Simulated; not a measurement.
# YFe3, r2SCAN: a self-consistent calculation at fixed positions

Program: an electronic-structure code (development build), plane waves with its own PAW datasets. The cell is a known structure type with other elements put in, at an estimated volume. It was generated, and needn't be a real material.

## Input

Lengths are in Å, energies in eV and positions fractional. Keys for the starting density, mixing and convergence are left out.

```yaml
crystal:
  lattice:
    - [3.933445, 0.0, 0.0]
    - [0.0, 3.933445, 0.0]
    - [0.0, 0.0, 3.933445]
  atoms:
    - { symbol: "Y", position: [0.0, 0.0, 0.0] }
    - { symbol: Fe, position: [0.0, 0.5, 0.5] }
    - { symbol: Fe, position: [0.5, 0.0, 0.5] }
    - { symbol: Fe, position: [0.5, 0.5, 0.0] }
kpoints:
  mp_grid: { grid: [5, 5, 5], shift: [0.5, 0.5, 0.5] }
magnetization:
  spin_polarized: false
scf:
  occupations: { method: fermi_dirac }
  lower_state_search: "off"
hamiltonian:
  pseudopotentials: { kind: paw }
  xc: r2scan
basis:
  ecutwfc: 500
```

## Result

- Free energy: -17312.6096 eV per cell, -4328.1524 eV per atom (its zero depends on the PAW datasets)
- Energy extrapolated to zero smearing: -17312.4524 eV per cell
- Valence electrons: 59
- k-points at the start of the run: 10
- Spin: not polarised

Electrons near each atom are the smooth valence density's integral over a sphere (radii in Å: Y 1.40, Fe 1.40). The spheres may overlap, only waves up to 11 Å⁻¹ are summed, and the values aren't ionic charges.

| Atom | Electrons |
|---|---|
| Y 1 | 9.23 |
| Fe 2 | 15.59 |
| Fe 3 | 15.59 |
| Fe 4 | 15.59 |

Long-wave Fourier components of the smooth valence density, as the integral over the cell of the density times exp(-iG·r), in electrons:

| h k l | d, Å | Re | Im |
|---|---|---|---|
| 0 0 1 | 3.933 | -6.10 | 0.00 |
| 0 1 0 | 3.933 | -6.10 | 0.00 |
| 1 0 0 | 3.933 | -6.10 | 0.00 |
| 0 1 1 | 2.781 | -6.11 | 0.00 |
| 0 1 -1 | 2.781 | -6.11 | 0.00 |
| 1 0 1 | 2.781 | -6.11 | 0.00 |
| 1 0 -1 | 2.781 | -6.11 | 0.00 |
| 1 1 0 | 2.781 | -6.11 | 0.00 |
| 1 -1 0 | 2.781 | -6.11 | 0.00 |
| 1 1 1 | 2.271 | 31.7 | 0.00 |
| 1 1 -1 | 2.271 | 31.7 | 0.00 |
| 1 -1 1 | 2.271 | 31.7 | 0.00 |
| 1 -1 -1 | 2.271 | 31.7 | 0.00 |
| 0 0 2 | 1.967 | 27.4 | 0.00 |

This state isn't known to be the ground state. Spin polarisation was switched off, and a magnetic state may lie much lower.
